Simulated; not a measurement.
# Sn8Ru2Li2, PBE: a self-consistent calculation at fixed positions

Program: an electronic-structure code (development build), plane waves with its own PAW datasets. The cell is strained, with displaced atoms. It was generated, and needn't be a real material.

## Input

Lengths are in Å, energies in eV and positions fractional. Keys for the starting density, mixing and convergence are left out.

```yaml
crystal:
  lattice:
    - [0.02335, 6.789141, 0.00273]
    - [6.784046, 0.02335, 0.040558]
    - [3.369513, 3.403945, -5.752715]
  atoms:
    - { symbol: Sn, position: [0.702101, 0.541885, 0.25558] }
    - { symbol: Sn, position: [0.484823, 0.031, 0.295534] }
    - { symbol: Sn, position: [0.035916, 0.177786, 0.289202] }
    - { symbol: Sn, position: [0.193282, 0.70225, 0.310014] }
    - { symbol: Sn, position: [0.789531, 0.275836, 0.743077] }
    - { symbol: Sn, position: [0.903056, 0.798528, 0.760411] }
    - { symbol: Sn, position: [0.450589, 0.986424, 0.744268] }
    - { symbol: Sn, position: [0.324336, 0.517983, 0.676236] }
    - { symbol: Ru, position: [0.270034, 0.228692, 0.470307] }
    - { symbol: Ru, position: [0.754452, 0.72911, 0.50763] }
    - { symbol: Li, position: [0.986827, 0.938992, 0.01528] }
    - { symbol: Li, position: [0.517813, 0.502432, 0.997972] }
kpoints:
  mp_grid: { grid: [3, 3, 3], shift: [0.0, 0.0, 0.5] }
magnetization:
  spin_polarized: false
scf:
  occupations: { method: fermi_dirac }
  lower_state_search: "off"
hamiltonian:
  pseudopotentials: { kind: paw }
  xc: pbe
basis:
  ecutwfc: 420
```

## Result

- Free energy: -60361.0177 eV per cell, -5030.0848 eV per atom (its zero depends on the PAW datasets)
- Energy extrapolated to zero smearing: -60360.9247 eV per cell
- Valence electrons: 150
- k-points at the start of the run: 14
- Spin: not polarised

Electrons near each atom are the smooth valence density's integral over a sphere (radii in Å: Sn 1.40, Ru 1.40, Li 1.40). The spheres may overlap, only waves up to 11 Å⁻¹ are summed, and the values aren't ionic charges.

| Atom | Electrons |
|---|---|
| Sn 1 | 12.27 |
| Sn 2 | 12.45 |
| Sn 3 | 12.24 |
| Sn 4 | 12.27 |
| Sn 5 | 12.19 |
| Sn 6 | 12.31 |
| Sn 7 | 12.21 |
| Sn 8 | 12.23 |
| Ru 9 | 15.30 |
| Ru 10 | 15.12 |
| Li 11 | 2.80 |
| Li 12 | 2.87 |

Long-wave Fourier components of the smooth valence density, as its integral over the cell times exp(-iG·r), in electrons:

| h k l | d, Å | Re | Im |
|---|---|---|---|
| 0 1 0 | 5.880 | 3.39 | 4.39 |
| 1 0 0 | 5.854 | -4.96 | 1.10 |
| 1 0 1 | 5.851 | -7.28 | 6.00 |
| 0 1 1 | 5.819 | -1.78 | 1.05 |
| 0 0 1 | 5.774 | -38.9 | -1.76 |
| 1 1 1 | 4.815 | 2.56 | 2.59 |
| 1 -1 0 | 4.782 | 12.1 | -8.77 |
| 1 1 0 | 3.715 | -16.0 | -3.06 |
| 1 -1 1 | 3.697 | -19.3 | -4.17 |
| 1 1 2 | 3.682 | -12.8 | -1.33 |
| 1 -1 -1 | 3.669 | -8.48 | 2.31 |
| 2 0 1 | 3.394 | -10.6 | -7.20 |
| 0 2 1 | 3.392 | -6.16 | 11.4 |
| 0 1 -1 | 3.365 | 4.51 | -0.22 |

This state isn't known to be the ground state.
